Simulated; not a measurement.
# BiGaTe2S, BLYP: a self-consistent calculation at fixed positions

Program: an electronic-structure code (development build), plane waves with its own PAW datasets. The cell is a crystal's, with a point defect. It was generated, and needn't be a real material.

## Input

Lengths are in Å, energies in eV and positions fractional. Keys for the starting density, mixing and convergence are left out.

```yaml
crystal:
  lattice:
    - [0.850789, -3.950072, -0.011269]
    - [0.851232, -1.894304, -3.504604]
    - [8.727772, 3.923009, -0.006065]
  atoms:
    - { symbol: Bi, position: [0.786014, 0.61992, 0.181723] }
    - { symbol: Ga, position: [0.223002, 0.389822, 0.822568] }
    - { symbol: Te, position: [0.569705, 0.231033, 0.363861] }
    - { symbol: Te, position: [0.406485, 0.79597, 0.639572] }
    - { symbol: S, position: [0.988921, 0.012472, 0.007538] }
kpoints:
  mp_grid: { grid: [5, 5, 2], shift: [0.5, 0.0, 0.0] }
magnetization:
  spin_polarized: false
scf:
  occupations: { method: fermi_dirac, width: 0.0338 }
  lower_state_search: "off"
hamiltonian:
  pseudopotentials: { kind: paw }
  xc: blyp
basis:
  ecutwfc: 420
```

## Result

- Free energy: -31119.1291 eV per cell, -6223.8258 eV per atom (its zero depends on the PAW datasets)
- Energy extrapolated to zero smearing: -31119.1250 eV per cell
- Valence electrons: 66
- k-points at the start of the run: 26
- Spin: not polarised

Electrons near each atom are the smooth valence density's integral over a sphere (radii in Å: Bi 1.40, Ga 1.40, Te 1.40, S 1.32). The spheres may overlap, only waves up to 11 Å⁻¹ are summed, and the values aren't ionic charges.

| Atom | Electrons |
|---|---|
| Bi 1 | 12.85 |
| Ga 2 | 11.69 |
| Te 3 | 14.20 |
| Te 4 | 14.06 |
| S 5 | 5.25 |

Long-wave Fourier components of the smooth valence density, as its integral over the cell times exp(-iG·r), in electrons:

| h k l | d, Å | Re | Im |
|---|---|---|---|
| 0 0 1 | 9.286 | -2.71 | -1.46 |
| 0 0 2 | 4.643 | -13.6 | -0.14 |
| 0 1 0 | 3.498 | -6.54 | -0.62 |
| 1 1 0 | 3.487 | -5.18 | 1.19 |
| 1 0 -1 | 3.469 | -7.78 | 0.53 |
| 0 1 1 | 3.417 | -9.92 | 0.44 |
| 1 1 -1 | 3.407 | -12.1 | 0.64 |
| 1 0 0 | 3.394 | -11.2 | -1.94 |
| 0 1 -1 | 3.147 | -1.17 | -0.29 |
| 1 1 1 | 3.139 | -2.28 | 0.26 |
| 1 0 -2 | 3.122 | -0.47 | 2.16 |
| 0 0 3 | 3.095 | 2.54 | -0.56 |
| 0 1 2 | 2.977 | 36.5 | -3.43 |
| 1 1 -2 | 2.971 | 35.6 | 0.15 |

This state isn't known to be the ground state.
